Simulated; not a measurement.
# Ga2Sc3Sb8Na, r2SCAN: a self-consistent calculation at fixed positions

Program: an electronic-structure code (development build), plane waves with its own PAW datasets. The cell is a known structure type with other elements put in, at an estimated volume. It was generated, and needn't be a real material.

## Input

Lengths are in Å, energies in eV and positions fractional. Keys for the starting density, mixing and convergence are left out.

```yaml
crystal:
  lattice:
    - [4.072229, 7.053307, 0.0]
    - [-4.072229, 7.053307, 0.0]
    - [0.0, 0.0, 6.523293]
  atoms:
    - { symbol: Ga, position: [0.66667, 0.66666, 0.39747] }
    - { symbol: Ga, position: [0.33333, 0.33334, 0.60253] }
    - { symbol: Sc, position: [0.5, 0.5, 0.0] }
    - { symbol: Sc, position: [0.0, 0.5, 0.0] }
    - { symbol: Sc, position: [0.5, 0.0, 0.0] }
    - { symbol: Sb, position: [0.66667, 0.66666, 0.76784] }
    - { symbol: Sb, position: [0.33333, 0.33334, 0.23216] }
    - { symbol: Sb, position: [0.3558, 0.8221, 0.23651] }
    - { symbol: Sb, position: [0.8221, 0.3558, 0.23651] }
    - { symbol: Sb, position: [0.8221, 0.8221, 0.23651] }
    - { symbol: Sb, position: [0.1779, 0.1779, 0.76349] }
    - { symbol: Sb, position: [0.1779, 0.6442, 0.76349] }
    - { symbol: Sb, position: [0.6442, 0.1779, 0.76349] }
    - { symbol: Na, position: [0.0, 0.0, 0.5] }
kpoints:
  mp_grid: { grid: [3, 3, 3], shift: [0.0, 0.0, 0.5] }
magnetization:
  spin_polarized: false
scf:
  occupations: { method: cold, width: 0.0783 }
  lower_state_search: "off"
hamiltonian:
  pseudopotentials: { kind: paw }
  xc: r2scan
basis:
  ecutwfc: 500
```

## Result

- Free energy: -67483.4251 eV per cell, -4820.2447 eV per atom (its zero depends on the PAW datasets)
- Energy extrapolated to zero smearing: -67483.4293 eV per cell
- Valence electrons: 188
- k-points at the start of the run: 7
- Spin: not polarised

Electrons near each atom are the smooth valence density's integral over a sphere (radii in Å: Ga 1.40, Sc 1.40, Sb 1.40, Na 1.40). The spheres may overlap, only waves up to 11 Å⁻¹ are summed, and the values aren't ionic charges.

| Atom | Electrons |
|---|---|
| Ga 1 | 12.59 |
| Ga 2 | 12.59 |
| Sc 3 | 9.78 |
| Sc 4 | 9.78 |
| Sc 5 | 9.78 |
| Sb 6 | 13.30 |
| Sb 7 | 13.30 |
| Sb 8 | 13.26 |
| Sb 9 | 13.26 |
| Sb 10 | 13.26 |
| Sb 11 | 13.26 |
| Sb 12 | 13.26 |
| Sb 13 | 13.26 |
| Na 14 | 8.36 |

Long-wave Fourier components of the smooth valence density, as its integral over the cell times exp(-iG·r), in electrons:

| h k l | d, Å | Re | Im |
|---|---|---|---|
| 1 1 0 | 7.053 | -19.8 | 0.00 |
| 0 1 0 | 7.053 | -19.8 | 0.00 |
| 1 0 0 | 7.053 | -19.8 | 0.00 |
| 0 0 1 | 6.523 | 11.1 | 0.00 |
| 1 1 1 | 4.789 | -23.2 | 0.00 |
| 1 1 -1 | 4.789 | 6.65 | 0.00 |
| 0 1 1 | 4.789 | 6.65 | 0.00 |
| 0 1 -1 | 4.789 | -23.2 | 0.00 |
| 1 0 1 | 4.789 | 6.65 | 0.00 |
| 1 0 -1 | 4.789 | -23.2 | 0.00 |
| 1 2 0 | 4.072 | 21.3 | 0.00 |
| 2 1 0 | 4.072 | 21.3 | 0.00 |
| 1 -1 0 | 4.072 | 21.3 | 0.00 |
| 2 2 0 | 3.527 | -21.0 | 0.00 |

This state isn't known to be the ground state.
